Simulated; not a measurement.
# Bi3CsBa, r2SCAN: a self-consistent calculation at fixed positions

Program: an electronic-structure code (development build), plane waves with its own PAW datasets. The cell is a crystal's, with a point defect. It was generated, and needn't be a real material.

## Input

Lengths are in Å, energies in eV and positions fractional. Keys for the starting density, mixing and convergence are left out.

```yaml
crystal:
  lattice:
    - [-2.652784, 4.313979, 5.20468]
    - [5.216773, -0.075108, 0.017248]
    - [2.52826, 3.92732, -4.955334]
  atoms:
    - { symbol: Bi, position: [0.987942, 0.937944, 0.048861] }
    - { symbol: Bi, position: [0.644282, 0.451656, 0.682722] }
    - { symbol: Bi, position: [0.312242, 0.58267, 0.35734] }
    - { symbol: Cs, position: [0.777643, 0.219816, 0.317307] }
    - { symbol: Ba, position: [0.232651, 0.81886, 0.631986] }
kpoints:
  mp_grid: { grid: [3, 4, 3], shift: [0.5, 0.0, 0.0] }
magnetization:
  spin_polarized: false
scf:
  occupations: { method: fermi_dirac }
  lower_state_search: "off"
hamiltonian:
  pseudopotentials: { kind: paw }
  xc: r2scan
basis:
  ecutwfc: 500
```

## Result

- Free energy: -48884.0326 eV per cell, -9776.8065 eV per atom (its zero depends on the PAW datasets)
- Energy extrapolated to zero smearing: -48883.9614 eV per cell
- Valence electrons: 64
- k-points at the start of the run: 19
- Spin: not polarised

Electrons near each atom are the smooth valence density's integral over a sphere (radii in Å: Bi 1.40, Cs 1.40, Ba 1.40). The spheres may overlap, only waves up to 11 Å⁻¹ are summed, and the values aren't ionic charges.

| Atom | Electrons |
|---|---|
| Bi 1 | 12.77 |
| Bi 2 | 12.87 |
| Bi 3 | 13.01 |
| Cs 4 | 6.73 |
| Ba 5 | 7.41 |

Long-wave Fourier components of the smooth valence density, as its integral over the cell times exp(-iG·r), in electrons:

| h k l | d, Å | Re | Im |
|---|---|---|---|
| 1 0 0 | 6.594 | 2.02 | -1.56 |
| 0 0 1 | 6.212 | -8.78 | -2.86 |
| 1 0 -1 | 5.082 | 22.6 | 12.8 |
| 0 1 0 | 4.655 | -6.56 | 6.55 |
| 1 -1 -1 | 4.624 | -6.26 | -7.06 |
| 1 -1 0 | 4.465 | 3.14 | -3.90 |
| 0 1 1 | 4.346 | 17.7 | -3.75 |
| 1 0 1 | 4.114 | 7.68 | -1.19 |
| 2 -1 -1 | 3.398 | 18.2 | 0.66 |
| 1 1 0 | 3.369 | 29.7 | 3.18 |
| 0 1 -1 | 3.312 | 13.5 | 3.86 |
| 2 0 0 | 3.297 | -6.97 | -0.65 |
| 1 -1 -2 | 3.241 | 25.8 | 7.81 |
| 2 0 -1 | 3.202 | 2.27 | 0.43 |

This state isn't known to be the ground state.
